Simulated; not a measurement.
# PdRb2Br6, a composed functional: a self-consistent calculation at fixed positions

Program: an electronic-structure code (development build), plane waves with its own PAW datasets. The cell is strained, with displaced atoms. It was generated, and needn't be a real material.

## Input

Lengths are in Å, energies in eV and positions fractional. Keys for the starting density, mixing and convergence are left out.

```yaml
crystal:
  lattice:
    - [-0.074226, 5.041592, 5.165769]
    - [5.066413, -0.227606, 5.319149]
    - [4.933939, 5.062497, -0.095132]
  atoms:
    - { symbol: Pd, position: [0.993059, 0.003803, 0.99034] }
    - { symbol: Rb, position: [0.244338, 0.250452, 0.254853] }
    - { symbol: Rb, position: [0.747906, 0.74843, 0.752781] }
    - { symbol: Br, position: [0.743569, 0.253797, 0.250397] }
    - { symbol: Br, position: [0.24926, 0.738317, 0.263844] }
    - { symbol: Br, position: [0.257875, 0.74544, 0.741925] }
    - { symbol: Br, position: [0.743389, 0.252142, 0.754861] }
    - { symbol: Br, position: [0.265857, 0.239364, 0.745552] }
    - { symbol: Br, position: [0.752059, 0.755688, 0.253029] }
kpoints:
  mp_grid: { grid: [3, 3, 3], shift: [0.5, 0.5, 0.5] }
magnetization:
  spin_polarized: false
scf:
  occupations: { method: gaussian, width: 0.0997 }
  lower_state_search: "off"
hamiltonian:
  pseudopotentials: { kind: paw }
  xc: { exchange: r2scan, correlation: pbe }
basis:
  ecutwfc: 500
```

## Result

- Free energy: -30305.0718 eV per cell, -3367.2302 eV per atom (its zero depends on the PAW datasets)
- Energy extrapolated to zero smearing: -30305.0718 eV per cell
- Valence electrons: 78
- k-points at the start of the run: 14
- Spin: not polarised

Electrons near each atom are the smooth valence density's integral over a sphere (radii in Å: Pd 1.40, Rb 1.40, Br 1.40). The spheres may overlap, only waves up to 11 Å⁻¹ are summed, and the values aren't ionic charges.

| Atom | Electrons |
|---|---|
| Pd 1 | 17.02 |
| Rb 2 | 7.46 |
| Rb 3 | 7.46 |
| Br 4 | 6.05 |
| Br 5 | 6.02 |
| Br 6 | 6.06 |
| Br 7 | 6.07 |
| Br 8 | 6.03 |
| Br 9 | 6.05 |

Long-wave Fourier components of the smooth valence density, as its integral over the cell times exp(-iG·r), in electrons:

| h k l | d, Å | Re | Im |
|---|---|---|---|
| 0 1 0 | 6.156 | 15.7 | -0.37 |
| 0 0 1 | 5.944 | 14.8 | 0.94 |
| 1 0 0 | 5.925 | 14.8 | 0.67 |
| 1 1 1 | 5.806 | 15.9 | 1.19 |
| 1 1 0 | 5.285 | 12.4 | 0.90 |
| 1 0 1 | 5.158 | 12.2 | 1.62 |
| 0 1 1 | 5.034 | 12.2 | 0.46 |
| 0 1 -1 | 3.782 | 15.7 | -1.83 |
| 1 -1 0 | 3.677 | 15.5 | 0.68 |
| 1 2 1 | 3.663 | 15.5 | 0.98 |
| 1 0 -1 | 3.627 | 15.4 | 1.58 |
| 2 1 1 | 3.607 | 15.3 | 2.62 |
| 1 1 2 | 3.533 | 15.1 | 1.53 |
| 1 2 0 | 3.229 | 11.3 | -0.08 |

This state isn't known to be the ground state.
